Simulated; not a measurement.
# F6KTl2Nb, PBE: a self-consistent calculation at fixed positions

Program: an electronic-structure code (development build), plane waves with its own PAW datasets. The cell is a known structure type with other elements put in, then strained and with its atoms displaced. It was generated, and needn't be a real material.

## Input

Lengths are in Å, energies in eV and positions fractional. Keys for the starting density, mixing and convergence are left out.

```yaml
crystal:
  lattice:
    - [0.015633, 4.536218, 4.701009]
    - [4.750026, 0.076162, 4.64048]
    - [4.810601, 4.536265, 0.015586]
  atoms:
    - { symbol: F, position: [0.747122, 0.252882, 0.266289] }
    - { symbol: F, position: [0.255636, 0.741675, 0.164478] }
    - { symbol: F, position: [0.178878, 0.782484, 0.775148] }
    - { symbol: F, position: [0.777178, 0.235445, 0.73961] }
    - { symbol: F, position: [0.237807, 0.224445, 0.761966] }
    - { symbol: F, position: [0.789939, 0.796268, 0.228491] }
    - { symbol: K, position: [0.48217, 0.527385, 0.497298] }
    - { symbol: Tl, position: [0.27876, 0.192925, 0.267782] }
    - { symbol: Tl, position: [0.758118, 0.762979, 0.769907] }
    - { symbol: Nb, position: [0.002197, 0.044908, 0.963889] }
kpoints:
  mp_grid: { grid: [4, 4, 4], shift: [0.0, 0.0, 0.5] }
magnetization:
  spin_polarized: false
scf:
  occupations: { method: fermi_dirac }
  lower_state_search: "off"
hamiltonian:
  pseudopotentials: { kind: paw }
  xc: pbe
basis:
  ecutwfc: 420
```

## Result

- Free energy: -33834.0686 eV per cell, -3383.4069 eV per atom (its zero depends on the PAW datasets)
- Energy extrapolated to zero smearing: -33833.9026 eV per cell
- Valence electrons: 90
- k-points at the start of the run: 32
- Spin: not polarised

Electrons near each atom are the smooth valence density's integral over a sphere (radii in Å: F 0.96, K 1.40, Tl 1.40, Nb 1.40). The spheres may overlap, only waves up to 11 Å⁻¹ are summed, and the values aren't ionic charges.

| Atom | Electrons |
|---|---|
| F 1 | 6.63 |
| F 2 | 6.68 |
| F 3 | 6.67 |
| F 4 | 6.70 |
| F 5 | 6.72 |
| F 6 | 6.67 |
| K 7 | 7.92 |
| Tl 8 | 11.08 |
| Tl 9 | 11.08 |
| Nb 10 | 11.33 |

Long-wave Fourier components of the smooth valence density, as its integral over the cell times exp(-iG·r), in electrons:

| h k l | d, Å | Re | Im |
|---|---|---|---|
| 1 1 1 | 5.402 | 5.54 | 0.44 |
| 1 0 0 | 5.375 | 7.31 | -0.32 |
| 0 0 1 | 5.373 | 7.40 | 2.90 |
| 0 1 0 | 5.282 | 11.3 | -1.21 |
| 0 1 1 | 4.772 | 9.27 | 5.26 |
| 1 1 0 | 4.662 | 10.6 | -0.62 |
| 1 0 1 | 4.497 | 10.6 | 5.29 |
| 1 0 -1 | 3.351 | 16.9 | -8.43 |
| 1 2 1 | 3.319 | 15.5 | 3.96 |
| 1 1 2 | 3.300 | 18.8 | -7.04 |
| 2 1 1 | 3.264 | 17.3 | -0.54 |
| 1 -1 0 | 3.246 | 15.9 | -2.13 |
| 0 1 -1 | 3.210 | 15.4 | 2.94 |
| 0 1 2 | 2.872 | 0.40 | 5.53 |

This state isn't known to be the ground state.
